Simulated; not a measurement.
# Br4Zn8N4, revPBE: a self-consistent calculation at fixed positions

Program: an electronic-structure code (development build), plane waves with its own PAW datasets. The cell is strained, with displaced atoms. It was generated, and needn't be a real material.

## Input

Lengths are in Å, energies in eV and positions fractional. Keys for the starting density, mixing and convergence are left out.

```yaml
crystal:
  lattice:
    - [6.195342, 0.158919, 0.158106]
    - [0.195393, 7.661084, 0.146797]
    - [0.154853, 0.116938, 5.919684]
  atoms:
    - { symbol: Br, position: [0.417823, 0.378983, 0.376261] }
    - { symbol: Br, position: [0.57373, 0.620624, 0.875707] }
    - { symbol: Br, position: [0.077523, 0.878291, 0.873154] }
    - { symbol: Br, position: [0.919763, 0.115852, 0.374222] }
    - { symbol: Zn, position: [0.63384, 0.684545, 0.349849] }
    - { symbol: Zn, position: [0.374567, 0.31787, 0.845427] }
    - { symbol: Zn, position: [0.868607, 0.18174, 0.838947] }
    - { symbol: Zn, position: [0.135421, 0.822514, 0.348943] }
    - { symbol: Zn, position: [0.482338, 0.96818, 0.655755] }
    - { symbol: Zn, position: [0.523152, 0.033458, 0.155623] }
    - { symbol: Zn, position: [0.017473, 0.468846, 0.154426] }
    - { symbol: Zn, position: [0.977316, 0.532985, 0.660467] }
    - { symbol: "N", position: [0.429023, 0.875937, 0.373956] }
    - { symbol: "N", position: [0.566422, 0.12006, 0.870905] }
    - { symbol: "N", position: [0.06813, 0.375845, 0.875768] }
    - { symbol: "N", position: [0.928953, 0.623488, 0.371892] }
kpoints:
  mp_grid: { grid: [3, 3, 3], shift: [0.5, 0.5, 0.0] }
magnetization:
  spin_polarized: false
scf:
  occupations: { method: fermi_dirac }
  lower_state_search: "off"
hamiltonian:
  pseudopotentials: { kind: paw }
  xc: revpbe
basis:
  ecutwfc: 420
```

## Result

- Free energy: -39279.2341 eV per cell, -2454.9521 eV per atom (its zero depends on the PAW datasets)
- Energy extrapolated to zero smearing: -39279.2341 eV per cell
- Valence electrons: 144
- k-points at the start of the run: 14
- Spin: not polarised

Electrons near each atom are the smooth valence density's integral over a sphere (radii in Å: Br 1.40, Zn 1.40, N 1.02). The spheres may overlap, only waves up to 11 Å⁻¹ are summed, and the values aren't ionic charges.

| Atom | Electrons |
|---|---|
| Br 1 | 6.10 |
| Br 2 | 6.11 |
| Br 3 | 6.12 |
| Br 4 | 6.13 |
| Zn 5 | 11.71 |
| Zn 6 | 11.67 |
| Zn 7 | 11.46 |
| Zn 8 | 11.52 |
| Zn 9 | 11.70 |
| Zn 10 | 11.98 |
| Zn 11 | 11.92 |
| Zn 12 | 11.92 |
| N 13 | 5.05 |
| N 14 | 5.06 |
| N 15 | 5.04 |
| N 16 | 5.03 |

Long-wave Fourier components of the smooth valence density, as its integral over the cell times exp(-iG·r), in electrons:

| h k l | d, Å | Re | Im |
|---|---|---|---|
| 0 1 0 | 7.649 | 0.62 | 0.18 |
| 1 0 0 | 6.183 | -0.41 | 0.69 |
| 0 0 1 | 5.911 | -0.48 | 0.79 |
| 1 1 0 | 4.930 | -26.6 | 0.15 |
| 0 1 1 | 4.763 | 21.9 | -24.7 |
| 1 -1 0 | 4.696 | -26.6 | -0.38 |
| 0 1 -1 | 4.596 | -23.4 | -23.9 |
| 1 0 1 | 4.384 | -0.25 | -0.17 |
| 1 0 -1 | 4.169 | 0.44 | 0.00 |
| 1 1 1 | 3.911 | -5.69 | 9.25 |
| 0 2 0 | 3.825 | 11.5 | 0.18 |
| 1 -1 1 | 3.705 | -5.58 | 7.85 |
| 1 1 -1 | 3.672 | 4.89 | 8.49 |
| 1 -1 -1 | 3.650 | 4.46 | 8.42 |

This state isn't known to be the ground state.
